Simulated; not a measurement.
# Mg6As3V, revPBE +U: a self-consistent calculation at fixed positions

Program: an electronic-structure code (development build), plane waves with its own PAW datasets. The cell is a crystal's, with a point defect. It was generated, and needn't be a real material.

## Input

Lengths are in Å, energies in eV and positions fractional. Keys for the starting density, mixing and convergence are left out.

```yaml
crystal:
  lattice:
    - [5.960076, -0.003394, -0.004615]
    - [-0.003394, 5.978702, 0.000423]
    - [-0.004615, 0.000423, 5.95606]
  atoms:
    - { symbol: Mg, position: [0.998589, 0.505226, 0.513074] }
    - { symbol: Mg, position: [0.999603, 0.509322, 0.006406] }
    - { symbol: Mg, position: [0.475426, 0.990696, 0.476402] }
    - { symbol: Mg, position: [0.00397, 0.997793, 0.500055] }
    - { symbol: Mg, position: [0.53563, 0.019703, 0.999073] }
    - { symbol: Mg, position: [0.48269, 0.501088, 0.989578] }
    - { symbol: As, position: [0.251981, 0.27945, 0.256923] }
    - { symbol: V, position: [0.252788, 0.770864, 0.768277] }
    - { symbol: As, position: [0.742001, 0.746907, 0.233886] }
    - { symbol: As, position: [0.745018, 0.260278, 0.736381] }
kpoints:
  mp_grid: { grid: [3, 3, 3], shift: [0.0, 0.5, 0.0] }
magnetization:
  spin_polarized: false
scf:
  occupations: { method: fermi_dirac }
  lower_state_search: "off"
hamiltonian:
  pseudopotentials: { kind: paw }
  xc: revpbe
  hubbard:
    projectors: all-electron-ortho-atomic
    sites: [{ species: V, l: d, u_eff: 2.3 }]
basis:
  ecutwfc: 420
```

## Result

- Free energy: -29046.0808 eV per cell, -2904.6081 eV per atom (its zero depends on the PAW datasets)
- Energy extrapolated to zero smearing: -29046.0242 eV per cell
- Valence electrons: 118
- k-points at the start of the run: 14
- Spin: not polarised

Electrons near each atom are the smooth valence density's integral over a sphere (radii in Å: Mg 1.40, As 1.40, V 1.40). The spheres may overlap, only waves up to 11 Å⁻¹ are summed, and the values aren't ionic charges.

| Atom | Electrons |
|---|---|
| Mg 1 | 9.20 |
| Mg 2 | 9.24 |
| Mg 3 | 9.18 |
| Mg 4 | 9.15 |
| Mg 5 | 9.22 |
| Mg 6 | 9.27 |
| As 7 | 14.31 |
| V 8 | 12.13 |
| As 9 | 14.32 |
| As 10 | 14.31 |

Eigenvalues of the Hubbard occupation matrices (for one spin):

- V 8 3d: 0.06 0.08 0.13 0.88 0.90

Long-wave Fourier components of the smooth valence density, as its integral over the cell times exp(-iG·r), in electrons:

| h k l | d, Å | Re | Im |
|---|---|---|---|
| 0 1 0 | 5.979 | -2.21 | -1.41 |
| 1 0 0 | 5.960 | -1.08 | 1.47 |
| 0 0 1 | 5.956 | 1.02 | -2.33 |
| 1 -1 0 | 4.223 | -14.2 | -0.01 |
| 0 1 1 | 4.220 | -13.5 | 3.58 |
| 0 1 -1 | 4.219 | -18.2 | 1.61 |
| 1 1 0 | 4.219 | -17.3 | 2.08 |
| 1 0 -1 | 4.216 | -13.8 | 0.73 |
| 1 0 1 | 4.210 | -18.3 | 3.07 |
| 1 -1 -1 | 3.447 | -3.76 | 43.5 |
| 1 1 -1 | 3.444 | -3.25 | -37.8 |
| 1 -1 1 | 3.443 | 4.56 | -37.9 |
| 1 1 1 | 3.441 | 2.29 | 47.7 |
| 0 2 0 | 2.989 | 4.62 | 4.62 |

This state isn't known to be the ground state.
